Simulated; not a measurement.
# NaSi2Co2, PBE: a self-consistent calculation at fixed positions

Program: an electronic-structure code (development build), plane waves with its own PAW datasets. The cell is disordered. It was generated, and needn't be a real material.

## Input

Lengths are in Å, energies in eV and positions fractional. Keys for the starting density, mixing and convergence are left out.

```yaml
crystal:
  lattice:
    - [3.285643, -0.403952, 0.643209]
    - [-0.358571, 4.626687, -0.058744]
    - [-0.275875, -0.598582, 4.665777]
  atoms:
    - { symbol: Na, position: [0.910339, 0.241365, 0.546598] }
    - { symbol: Si, position: [0.854364, 0.66802, 0.269654] }
    - { symbol: Si, position: [0.988173, 0.8117, 0.811173] }
    - { symbol: Co, position: [0.376843, 0.50602, 0.948426] }
    - { symbol: Co, position: [0.502903, 0.057331, 0.094851] }
kpoints:
  mp_grid: { grid: [6, 4, 4], shift: [0.5, 0.5, 0.5] }
magnetization:
  spin_polarized: false
scf:
  occupations: { method: fermi_dirac }
  lower_state_search: "off"
hamiltonian:
  pseudopotentials: { kind: paw }
  xc: pbe
basis:
  ecutwfc: 420
```

## Result

- Free energy: -13008.8375 eV per cell, -2601.7675 eV per atom (its zero depends on the PAW datasets)
- Energy extrapolated to zero smearing: -13008.7673 eV per cell
- Valence electrons: 51
- k-points at the start of the run: 48
- Spin: not polarised

Electrons near each atom are the smooth valence density's integral over a sphere (radii in Å: Na 1.40, Si 1.40, Co 1.39). The spheres may overlap, only waves up to 11 Å⁻¹ are summed, and the values aren't ionic charges.

| Atom | Electrons |
|---|---|
| Na 1 | 8.72 |
| Si 2 | 3.56 |
| Si 3 | 3.74 |
| Co 4 | 17.04 |
| Co 5 | 16.76 |

Long-wave Fourier components of the smooth valence density, as its integral over the cell times exp(-iG·r), in electrons:

| h k l | d, Å | Re | Im |
|---|---|---|---|
| 0 0 1 | 4.633 | 19.6 | -1.52 |
| 0 1 0 | 4.523 | -0.79 | -8.13 |
| 0 1 -1 | 3.429 | -1.58 | 13.6 |
| 1 0 0 | 3.281 | -14.6 | -4.10 |
| 0 1 1 | 3.073 | -3.07 | -6.18 |
| 1 -1 0 | 2.918 | -5.59 | 8.90 |
| 1 0 1 | 2.849 | -21.0 | -5.38 |
| 1 -1 1 | 2.699 | -5.09 | 7.38 |
| 1 0 -1 | 2.533 | -24.1 | -16.0 |
| 1 1 0 | 2.453 | 1.11 | 7.20 |
| 0 0 2 | 2.317 | 17.0 | -6.43 |
| 1 -1 -1 | 2.290 | 7.29 | -7.64 |
| 0 2 0 | 2.261 | 12.5 | -8.51 |
| 1 1 1 | 2.199 | -2.64 | 23.1 |

This state isn't known to be the ground state.
